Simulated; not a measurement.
# P3Cu3Hf3CdI2, PBE: a self-consistent calculation at fixed positions

Program: an electronic-structure code (development build), plane waves with its own PAW datasets. The cell is a stack of two films. It was generated, and needn't be a real material.

## Input

Lengths are in Å, energies in eV and positions fractional. Keys for the starting density, mixing and convergence are left out.

```yaml
crystal:
  lattice:
    - [3.970992, 0.032209, 0.017331]
    - [1.957602, -3.434239, 0.041786]
    - [0.106528, -0.235085, 24.288167]
  atoms:
    - { symbol: P, position: [0.402969, 0.130024, 0.090063] }
    - { symbol: P, position: [0.413531, 0.120323, 0.314148] }
    - { symbol: P, position: [0.413584, 0.127455, 0.535884] }
    - { symbol: Cu, position: [0.407116, 0.13357, 0.182089] }
    - { symbol: Cu, position: [0.426668, 0.112572, 0.404066] }
    - { symbol: Cu, position: [0.407097, 0.136446, 0.625817] }
    - { symbol: Hf, position: [0.082537, 0.776177, 0.042084] }
    - { symbol: Hf, position: [0.095701, 0.795763, 0.262411] }
    - { symbol: Hf, position: [0.096407, 0.793227, 0.484654] }
    - { symbol: Cd, position: [0.935188, 0.953034, 0.720337] }
    - { symbol: I, position: [0.294227, 0.262803, 0.800537] }
    - { symbol: I, position: [0.620757, 0.614488, 0.952985] }
kpoints:
  mp_grid: { grid: [5, 5, 1], shift: [0.0, 0.0, 0.5] }
magnetization:
  spin_polarized: false
scf:
  occupations: { method: fermi_dirac }
  lower_state_search: "off"
hamiltonian:
  pseudopotentials: { kind: paw }
  xc: pbe
basis:
  ecutwfc: 420
```

## Result

- Free energy: -92587.9946 eV per cell, -7715.6662 eV per atom (its zero depends on the PAW datasets)
- Energy extrapolated to zero smearing: -92587.9030 eV per cell
- Valence electrons: 204
- k-points at the start of the run: 13
- Spin: not polarised

Electrons near each atom are the smooth valence density's integral over a sphere (radii in Å: P 1.39, Cu 1.40, Hf 1.40, Cd 1.40, I 1.40). The spheres may overlap, only waves up to 11 Å⁻¹ are summed, and the values aren't ionic charges.

| Atom | Electrons |
|---|---|
| P 1 | 4.76 |
| P 2 | 4.71 |
| P 3 | 4.73 |
| Cu 4 | 18.33 |
| Cu 5 | 18.37 |
| Cu 6 | 18.20 |
| Hf 7 | 23.84 |
| Hf 8 | 23.76 |
| Hf 9 | 23.77 |
| Cd 10 | 18.57 |
| I 11 | 15.10 |
| I 12 | 15.11 |

Long-wave Fourier components of the smooth valence density, as its integral over the cell times exp(-iG·r), in electrons:

| h k l | d, Å | Re | Im |
|---|---|---|---|
| 0 0 1 | 24.284 | -8.73 | -15.1 |
| 0 0 2 | 12.142 | 1.05 | -10.4 |
| 0 0 3 | 8.095 | 6.43 | -13.3 |
| 0 0 4 | 6.071 | 44.2 | 12.6 |
| 0 0 5 | 4.857 | 14.2 | -29.7 |
| 0 0 6 | 4.047 | -7.06 | 9.54 |
| 0 0 7 | 3.469 | -17.8 | -11.0 |
| 1 0 0 | 3.466 | 3.83 | -55.6 |
| 0 1 0 | 3.450 | 55.0 | 16.8 |
| 1 0 -1 | 3.432 | 22.8 | 14.4 |
| 1 0 1 | 3.430 | -14.7 | 13.5 |
| 0 1 1 | 3.425 | -7.84 | 6.76 |
| 1 1 0 | 3.417 | -9.01 | 53.5 |
| 0 1 -1 | 3.406 | -45.5 | 20.6 |

This state isn't known to be the ground state.
